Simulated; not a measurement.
# Ni2Te2, r2SCAN: a self-consistent calculation at fixed positions

Program: an electronic-structure code (development build), plane waves with its own PAW datasets. The cell is a known structure type with other elements put in, at an estimated volume. It was generated, and needn't be a real material.

## Input

Lengths are in Å, energies in eV and positions fractional. Keys for the starting density, mixing and convergence are left out.

```yaml
crystal:
  lattice:
    - [3.05193169, 3.05193169, 0.0]
    - [-3.05193169, 3.05193169, 0.0]
    - [0.0, 0.0, 6.10386338]
  atoms:
    - { symbol: Ni, position: [0.0, 0.0, 0.0], spin: 0.55 }
    - { symbol: Ni, position: [0.5, 0.5, 0.5], spin: -0.55 }
    - { symbol: Te, position: [0.5, 0.0, 0.25] }
    - { symbol: Te, position: [0.0, 0.5, 0.75] }
kpoints:
  mp_grid: { grid: [4, 4, 3], shift: [0.0, 0.0, 0.0] }
magnetization:
  spin_polarized: true
scf:
  occupations: { method: fermi_dirac, width: 0.0332 }
hamiltonian:
  pseudopotentials: { kind: paw }
  xc: r2scan
basis:
  ecutwfc: 500
```

## Result

- Free energy: -25679.7485 eV per cell, -6419.9371 eV per atom (its zero depends on the PAW datasets)
- Valence electrons: 68
- Spin: collinear
- Total spin moment of the cell: about 0.0 μB

Electrons near each atom are the smooth valence density's integral over a sphere (radii in Å: Ni 1.38, Te 1.40). The spheres may overlap, only waves up to 11 Å⁻¹ are summed, and the values aren't ionic charges. The spin moments are the program's own, from other spheres that don't overlap.

| Atom | Electrons | Spin moment, μB |
|---|---|---|
| Ni 1 | 17.23 | 1.06 |
| Ni 2 | 17.23 | -1.06 |
| Te 3 | 14.15 | -0.05 |
| Te 4 | 14.15 | 0.05 |

Long-wave Fourier components of the smooth valence density, as the integral over the cell of the density times exp(-iG·r), in electrons:

| h k l | d, Å | Re | Im |
|---|---|---|---|
| 0 1 1 | 3.524 | 29.0 | -21.2 |
| 0 1 -1 | 3.524 | 29.0 | 21.2 |
| 1 0 1 | 3.524 | 28.9 | 21.3 |
| 1 0 -1 | 3.524 | 28.9 | -21.3 |
| 0 0 2 | 3.052 | 8.27 | 0.06 |
| 1 1 0 | 3.052 | 8.31 | 0.00 |
| 1 -1 0 | 3.052 | 8.31 | 0.00 |
| 0 2 0 | 2.158 | 35.5 | 0.00 |
| 1 1 2 | 2.158 | 35.5 | 0.01 |
| 1 1 -2 | 2.158 | 35.5 | -0.01 |
| 1 -1 2 | 2.158 | 35.5 | 0.01 |
| 1 -1 -2 | 2.158 | 35.5 | -0.01 |
| 2 0 0 | 2.158 | 35.4 | 0.00 |
| 0 1 3 | 1.840 | 19.5 | 10.6 |

This state isn't known to be the ground state.
